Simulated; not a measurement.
# Lu2S2, PBE +U: a self-consistent calculation at fixed positions

Program: an electronic-structure code (development build), plane waves with its own PAW datasets. The cell is a known structure type with other elements put in, at an estimated volume. It was generated, and needn't be a real material.

## Input

Lengths are in Å, energies in eV and positions fractional. Keys for the starting density, mixing and convergence are left out.

```yaml
crystal:
  lattice:
    - [3.813166, 0.0, 0.0]
    - [0.0, 3.813166, 0.0]
    - [0.0, 0.0, 6.777768]
  atoms:
    - { symbol: Lu, position: [0.0, 0.5, 0.19] }
    - { symbol: Lu, position: [0.5, 0.0, 0.81] }
    - { symbol: S, position: [0.0, 0.5, 0.69] }
    - { symbol: S, position: [0.5, 0.0, 0.31] }
kpoints:
  mp_grid: { grid: [5, 5, 3], shift: [0.5, 0.5, 0.0] }
magnetization:
  spin_polarized: false
scf:
  occupations: { method: fermi_dirac, width: 0.0418 }
  lower_state_search: "off"
hamiltonian:
  pseudopotentials: { kind: paw }
  xc: pbe
  hubbard:
    projectors: all-electron-ortho-atomic
    sites: [{ species: Lu, l: f, u_eff: 4.08 }]
basis:
  ecutwfc: 420
```

## Result

- Free energy: -31274.6997 eV per cell, -7818.6749 eV per atom (its zero depends on the PAW datasets)
- Energy extrapolated to zero smearing: -31274.6847 eV per cell
- Valence electrons: 62
- k-points at the start of the run: 12
- Spin: not polarised

Electrons near each atom are the smooth valence density's integral over a sphere (radii in Å: Lu 1.40, S 1.32). The spheres may overlap, only waves up to 11 Å⁻¹ are summed, and the values aren't ionic charges.

| Atom | Electrons |
|---|---|
| Lu 1 | 22.76 |
| Lu 2 | 22.76 |
| S 3 | 5.29 |
| S 4 | 5.29 |

Eigenvalues of the Hubbard occupation matrices (for one spin):

- Lu 1 4f: 1.00 1.00 1.00 1.00 1.00 1.00 1.00
- Lu 2 4f: 1.00 1.00 1.00 1.00 1.00 1.00 1.00

Long-wave Fourier components of the smooth valence density, as the integral over the cell of the density times exp(-iG·r), in electrons:

| h k l | d, Å | Re | Im |
|---|---|---|---|
| 0 0 1 | 6.778 | 13.0 | 0.00 |
| 0 0 2 | 3.389 | -31.3 | 0.00 |
| 0 1 1 | 3.323 | 0.00 | 27.9 |
| 0 1 -1 | 3.323 | 0.00 | -27.9 |
| 1 0 1 | 3.323 | 0.00 | -27.9 |
| 1 0 -1 | 3.323 | 0.00 | 27.9 |
| 1 1 0 | 2.696 | -36.2 | 0.00 |
| 1 -1 0 | 2.696 | -36.2 | 0.00 |
| 0 1 2 | 2.533 | 0.00 | 23.6 |
| 0 1 -2 | 2.533 | 0.00 | -23.6 |
| 1 0 2 | 2.533 | 0.00 | -23.6 |
| 1 0 -2 | 2.533 | 0.00 | 23.6 |
| 1 1 1 | 2.505 | -9.93 | 0.00 |
| 1 1 -1 | 2.505 | -9.93 | 0.00 |

This state isn't known to be the ground state.
